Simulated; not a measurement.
# Cs2Cl4Ag2, PBE: a self-consistent calculation at fixed positions

Program: an electronic-structure code (development build), plane waves with its own PAW datasets. The cell is strained, with displaced atoms. It was generated, and needn't be a real material.

## Input

Lengths are in Å, energies in eV and positions fractional. Keys for the starting density, mixing and convergence are left out.

```yaml
crystal:
  lattice:
    - [4.567719, -0.163877, -0.051998]
    - [2.643549, -9.969561, 0.132396]
    - [0.06759, 0.093805, -5.685752]
  atoms:
    - { symbol: Cs, position: [0.562317, 0.850127, 0.712338] }
    - { symbol: Cs, position: [0.389614, 0.171551, 0.265701] }
    - { symbol: Cl, position: [0.192824, 0.565465, 0.761202] }
    - { symbol: Cl, position: [0.795893, 0.435097, 0.266223] }
    - { symbol: Ag, position: [0.796686, 0.398453, 0.747785] }
    - { symbol: Ag, position: [0.196581, 0.598294, 0.262343] }
    - { symbol: Cl, position: [0.949043, 0.133803, 0.731914] }
    - { symbol: Cl, position: [0.029849, 0.864065, 0.264336] }
kpoints:
  mp_grid: { grid: [4, 2, 3], shift: [0.0, 0.0, 0.5] }
magnetization:
  spin_polarized: false
scf:
  occupations: { method: fermi_dirac }
  lower_state_search: "off"
hamiltonian:
  pseudopotentials: { kind: paw }
  xc: pbe
basis:
  ecutwfc: 420
```

## Result

- Free energy: -30850.2256 eV per cell, -3856.2782 eV per atom (its zero depends on the PAW datasets)
- Energy extrapolated to zero smearing: -30850.2256 eV per cell
- Valence electrons: 84
- k-points at the start of the run: 14
- Spin: not polarised

Electrons near each atom are the smooth valence density's integral over a sphere (radii in Å: Cs 1.40, Cl 1.28, Ag 1.40). The spheres may overlap, only waves up to 11 Å⁻¹ are summed, and the values aren't ionic charges.

| Atom | Electrons |
|---|---|
| Cs 1 | 6.69 |
| Cs 2 | 6.69 |
| Cl 3 | 6.17 |
| Cl 4 | 6.18 |
| Ag 5 | 17.84 |
| Ag 6 | 17.83 |
| Cl 7 | 6.20 |
| Cl 8 | 6.20 |

Long-wave Fourier components of the smooth valence density, as its integral over the cell times exp(-iG·r), in electrons:

| h k l | d, Å | Re | Im |
|---|---|---|---|
| 0 1 0 | 9.864 | -24.4 | -0.78 |
| 0 0 1 | 5.682 | -5.03 | -0.09 |
| 0 1 -1 | 4.997 | -13.8 | -1.48 |
| 0 2 0 | 4.932 | 11.2 | 0.85 |
| 0 1 1 | 4.853 | 12.8 | 0.06 |
| 1 1 0 | 4.513 | 9.89 | 0.20 |
| 1 0 0 | 4.372 | 14.2 | -0.34 |
| 1 2 0 | 3.880 | -27.8 | -1.05 |
| 0 2 -1 | 3.789 | 19.4 | -0.88 |
| 0 2 1 | 3.664 | -18.9 | 0.42 |
| 1 -1 0 | 3.624 | -25.0 | -0.25 |
| 1 1 1 | 3.564 | 26.5 | 1.51 |
| 1 0 1 | 3.519 | -24.7 | -0.99 |
| 1 1 -1 | 3.505 | -26.3 | -1.05 |

This state isn't known to be the ground state.
